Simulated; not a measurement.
# Sr3NdCd2, revPBE: a self-consistent calculation at fixed positions

Program: an electronic-structure code (development build), plane waves with its own PAW datasets. The cell is a known structure type with other elements put in, at an estimated volume. It was generated, and needn't be a real material.

## Input

Lengths are in Å, energies in eV and positions fractional. Keys for the starting density, mixing and convergence are left out.

```yaml
crystal:
  lattice:
    - [2.55397291, 4.42360887, 0.0]
    - [-2.55397291, 4.42360887, 0.0]
    - [0.0, 0.0, 8.13614489]
  atoms:
    - { symbol: Sr, position: [0.3333, 0.3334, 0.641] }
    - { symbol: Sr, position: [0.6667, 0.6666, 0.359] }
    - { symbol: Sr, position: [0.0, 0.0, 0.5] }
    - { symbol: Nd, position: [0.0, 0.0, 0.0] }
    - { symbol: Cd, position: [0.3333, 0.3334, 0.25062] }
    - { symbol: Cd, position: [0.6667, 0.6666, 0.74938] }
kpoints:
  mp_grid: { grid: [4, 4, 3], shift: [0.0, 0.0, 0.0] }
magnetization:
  spin_polarized: false
scf:
  occupations: { method: fermi_dirac }
  lower_state_search: "off"
hamiltonian:
  pseudopotentials: { kind: paw }
  xc: revpbe
basis:
  ecutwfc: 420
```

## Result

- Free energy: -34501.8622 eV per cell, -5750.3104 eV per atom (its zero depends on the PAW datasets)
- Energy extrapolated to zero smearing: -34501.4090 eV per cell
- Valence electrons: 84
- k-points at the start of the run: 17
- Spin: not polarised

Electrons near each atom are the smooth valence density's integral over a sphere (radii in Å: Sr 1.40, Nd 1.40, Cd 1.40). The spheres may overlap, only waves up to 11 Å⁻¹ are summed, and the values aren't ionic charges.

| Atom | Electrons |
|---|---|
| Sr 1 | 8.24 |
| Sr 2 | 8.24 |
| Sr 3 | 8.26 |
| Nd 4 | 11.40 |
| Cd 5 | 18.85 |
| Cd 6 | 18.85 |

Long-wave Fourier components of the smooth valence density, as its integral over the cell times exp(-iG·r), in electrons:

| h k l | d, Å | Re | Im |
|---|---|---|---|
| 0 0 1 | 8.136 | -7.64 | 0.00 |
| 0 1 0 | 4.424 | -7.05 | 0.00 |
| 1 1 0 | 4.424 | -7.02 | 0.00 |
| 1 0 0 | 4.424 | -7.02 | 0.00 |
| 0 0 2 | 4.068 | -19.4 | 0.00 |
| 0 1 1 | 3.886 | -12.6 | 0.00 |
| 0 1 -1 | 3.886 | 25.4 | 0.00 |
| 1 1 1 | 3.886 | 25.4 | 0.00 |
| 1 1 -1 | 3.886 | -12.6 | 0.00 |
| 1 0 1 | 3.886 | -12.6 | 0.00 |
| 1 0 -1 | 3.886 | 25.4 | 0.00 |
| 0 1 2 | 2.994 | 17.8 | 0.00 |
| 0 1 -2 | 2.994 | 32.9 | 0.00 |
| 1 0 2 | 2.994 | 17.8 | 0.00 |

This state isn't known to be the ground state.
